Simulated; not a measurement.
# Sr2Ti2Sb2F2, revPBE with spin-orbit coupling: a self-consistent calculation at fixed positions

Program: an electronic-structure code (development build), plane waves with its own PAW datasets. The cell is a known structure type with other elements put in, at an estimated volume. It was generated, and needn't be a real material.

## Input

Lengths are in Å, energies in eV and positions fractional. Keys for the starting density, mixing and convergence are left out.

```yaml
crystal:
  lattice:
    - [4.297866, 0.0, 0.0]
    - [0.0, 4.297866, 0.0]
    - [0.0, 0.0, 9.1416]
  atoms:
    - { symbol: Sr, position: [0.25, 0.25, 0.35865] }
    - { symbol: Sr, position: [0.75, 0.75, 0.64135] }
    - { symbol: Ti, position: [0.25, 0.75, 0.0], spin: 1, spin_axis: [0.0, 0.0, 1.0] }
    - { symbol: Ti, position: [0.75, 0.25, 0.0], spin: 1, spin_axis: [0.0, 0.0, 1.0] }
    - { symbol: Sb, position: [0.25, 0.25, 0.81486] }
    - { symbol: Sb, position: [0.75, 0.75, 0.18514] }
    - { symbol: F, position: [0.25, 0.75, 0.5] }
    - { symbol: F, position: [0.75, 0.25, 0.5] }
kpoints:
  mp_grid: { grid: [4, 4, 2], shift: [0.5, 0.5, 0.5] }
magnetization:
  noncollinear: true
  spin_orbit: true
scf:
  occupations: { method: fermi_dirac }
hamiltonian:
  pseudopotentials: { kind: paw_fr }
  xc: revpbe
basis:
  ecutwfc: 420
```

## Result

- Free energy: -26719.7857 eV per cell, -3339.9732 eV per atom (its zero depends on the PAW datasets)
- Energy extrapolated to zero smearing: -26719.6866 eV per cell
- Valence electrons: 88
- k-points at the start of the run: 3
- Spin: spinor wavefunctions, with every site's spin moment under 0.01 μB

Electrons near each atom are the smooth valence density's integral over a sphere (radii in Å: Sr 1.40, Ti 1.40, Sb 1.40, F 0.96). The spheres may overlap, only waves up to 11 Å⁻¹ are summed, and the values aren't ionic charges.

| Atom | Electrons |
|---|---|
| Sr 1 | 8.05 |
| Sr 2 | 8.05 |
| Ti 3 | 10.89 |
| Ti 4 | 10.89 |
| Sb 5 | 13.41 |
| Sb 6 | 13.41 |
| F 7 | 6.73 |
| F 8 | 6.73 |

Long-wave Fourier components of the smooth valence density, as its integral over the cell times exp(-iG·r), in electrons:

| h k l | d, Å | Re | Im |
|---|---|---|---|
| 0 0 1 | 9.142 | 8.71 | 0.00 |
| 0 0 2 | 4.571 | 12.7 | 0.00 |
| 0 1 1 | 3.889 | 10.4 | 0.00 |
| 0 1 -1 | 3.889 | -10.4 | 0.00 |
| 1 0 1 | 3.889 | 10.4 | 0.00 |
| 1 0 -1 | 3.889 | -10.4 | 0.00 |
| 0 1 2 | 3.131 | 23.0 | 0.00 |
| 0 1 -2 | 3.131 | -23.0 | 0.00 |
| 1 0 2 | 3.131 | 23.0 | 0.00 |
| 1 0 -2 | 3.131 | -23.0 | 0.00 |
| 0 0 3 | 3.047 | -4.96 | 0.00 |
| 1 1 0 | 3.039 | -1.72 | 0.00 |
| 1 -1 0 | 3.039 | 1.72 | 0.00 |
| 1 1 1 | 2.884 | 1.94 | 0.00 |

This state isn't known to be the ground state.
